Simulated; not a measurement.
# S4GeHgCu2, r2SCAN +U: a self-consistent calculation at fixed positions

Program: an electronic-structure code (development build), plane waves with its own PAW datasets. The cell is strained, with displaced atoms. It was generated, and needn't be a real material.

## Input

Lengths are in Å, energies in eV and positions fractional. Keys for the starting density, mixing and convergence are left out.

```yaml
crystal:
  lattice:
    - [-0.055724, 5.390061, -0.067455]
    - [5.30144, -0.055724, -0.02109]
    - [2.643117, 2.731966, -5.12771]
  atoms:
    - { symbol: S, position: [0.422986, 0.407495, 0.71369] }
    - { symbol: S, position: [0.580066, 0.095795, 0.283199] }
    - { symbol: S, position: [0.848076, 0.83732, 0.76007] }
    - { symbol: S, position: [0.144723, 0.59945, 0.265969] }
    - { symbol: Ge, position: [0.5021, 0.524197, 0.972865] }
    - { symbol: Hg, position: [0.997247, 0.986034, 0.000192] }
    - { symbol: Cu, position: [0.718449, 0.252371, 0.51994] }
    - { symbol: Cu, position: [0.233128, 0.750598, 0.542291] }
kpoints:
  mp_grid: { grid: [4, 4, 4], shift: [0.5, 0.0, 0.5] }
magnetization:
  spin_polarized: true
scf:
  occupations: { method: fermi_dirac }
hamiltonian:
  pseudopotentials: { kind: paw }
  xc: r2scan
  hubbard: { projectors: atomic, sites: [{ species: Cu, l: d, u_eff: 6.0 }] }
basis:
  ecutwfc: 500
```

## Result

- Free energy: -35016.8188 eV per cell, -4377.1023 eV per atom (its zero depends on the PAW datasets)
- Energy extrapolated to zero smearing: -35016.8188 eV per cell
- Valence electrons: 96
- k-points at the start of the run: 32
- Spin: collinear, with every site's spin moment under 0.01 μB

Electrons near each atom are the smooth valence density's integral over a sphere (radii in Å: S 1.32, Ge 1.40, Hg 1.40, Cu 1.40). The spheres may overlap, only waves up to 11 Å⁻¹ are summed, and the values aren't ionic charges.

| Atom | Electrons |
|---|---|
| S 1 | 5.83 |
| S 2 | 5.58 |
| S 3 | 5.90 |
| S 4 | 5.51 |
| Ge 5 | 13.60 |
| Hg 6 | 18.77 |
| Cu 7 | 19.07 |
| Cu 8 | 19.24 |

Long-wave Fourier components of the smooth valence density, as the integral over the cell of the density times exp(-iG·r), in electrons:

| h k l | d, Å | Re | Im |
|---|---|---|---|
| 0 0 1 | 5.082 | -7.28 | 8.53 |
| 1 0 1 | 4.811 | 7.33 | -1.31 |
| 0 1 1 | 4.716 | 1.72 | 1.36 |
| 1 0 0 | 4.711 | 0.57 | 0.40 |
| 0 1 0 | 4.684 | 3.18 | 4.53 |
| 1 -1 0 | 3.819 | -6.18 | -4.63 |
| 1 1 1 | 3.740 | -6.30 | 3.67 |
| 1 -1 1 | 3.071 | 52.6 | 11.7 |
| 1 1 2 | 3.046 | 50.5 | -14.8 |
| 1 -1 -1 | 3.036 | 49.2 | -1.31 |
| 1 1 0 | 2.979 | 49.5 | 13.4 |
| 1 0 2 | 2.901 | -1.74 | -1.17 |
| 0 1 2 | 2.866 | 6.53 | -1.74 |
| 0 1 -1 | 2.844 | 6.23 | 5.72 |

This state isn't known to be the ground state.
